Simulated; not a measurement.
# Au2Si2Ho, PBE: a self-consistent calculation at fixed positions

Program: an electronic-structure code (development build), plane waves with its own PAW datasets. The cell is a slab in vacuum. It was generated, and needn't be a real material.

## Input

Lengths are in Å, energies in eV and positions fractional. Keys for the starting density, mixing and convergence are left out.

```yaml
crystal:
  lattice:
    - [4.152486, 0.0, 0.0]
    - [-1.90272, 5.31096, 0.0]
    - [0.0, 0.0, 14.803724]
  atoms:
    - { symbol: Au, position: [0.855527, 0.708009, 0.22042] }
    - { symbol: Au, position: [0.305232, 0.648204, 0.101745] }
    - { symbol: Si, position: [0.622773, 0.392917, 0.118919] }
    - { symbol: Si, position: [0.4475, 0.988733, 0.201012] }
    - { symbol: Ho, position: [0.032072, 0.07199, 0.027693] }
kpoints:
  mp_grid: { grid: [5, 4, 1], shift: [0.0, 0.5, 0.0] }
magnetization:
  spin_polarized: false
scf:
  occupations: { method: fermi_dirac }
  lower_state_search: "off"
hamiltonian:
  pseudopotentials: { kind: paw }
  xc: pbe
basis:
  ecutwfc: 420
```

## Result

- Free energy: -38885.9984 eV per cell, -7777.1997 eV per atom (its zero depends on the PAW datasets)
- Energy extrapolated to zero smearing: -38885.6213 eV per cell
- Valence electrons: 67
- k-points at the start of the run: 10
- Spin: not polarised

Electrons near each atom are the smooth valence density's integral over a sphere (radii in Å: Au 1.40, Si 1.40, Ho 1.40). The spheres may overlap, only waves up to 11 Å⁻¹ are summed, and the values aren't ionic charges.

| Atom | Electrons |
|---|---|
| Au 1 | 18.03 |
| Au 2 | 18.17 |
| Si 3 | 3.79 |
| Si 4 | 3.42 |
| Ho 5 | 18.91 |

Long-wave Fourier components of the smooth valence density, as its integral over the cell times exp(-iG·r), in electrons:

| h k l | d, Å | Re | Im |
|---|---|---|---|
| 0 0 1 | 14.804 | 42.4 | -39.3 |
| 0 0 2 | 7.402 | 4.43 | -34.8 |
| 0 1 0 | 5.311 | 2.55 | 19.2 |
| 0 1 1 | 4.999 | 26.4 | 10.2 |
| 0 1 -1 | 4.999 | -13.9 | -1.38 |
| 0 0 3 | 4.935 | -2.01 | -10.8 |
| 0 1 2 | 4.315 | 25.8 | -11.7 |
| 0 1 -2 | 4.315 | 0.22 | -22.0 |
| 1 0 0 | 3.909 | 16.1 | -4.68 |
| 1 -1 0 | 3.824 | 14.2 | 2.14 |
| 1 0 1 | 3.780 | 13.8 | -16.5 |
| 1 0 -1 | 3.780 | 8.54 | -4.98 |
| 1 -1 1 | 3.702 | 4.91 | 4.71 |
| 1 -1 -1 | 3.702 | 14.5 | 14.2 |

This state isn't known to be the ground state.
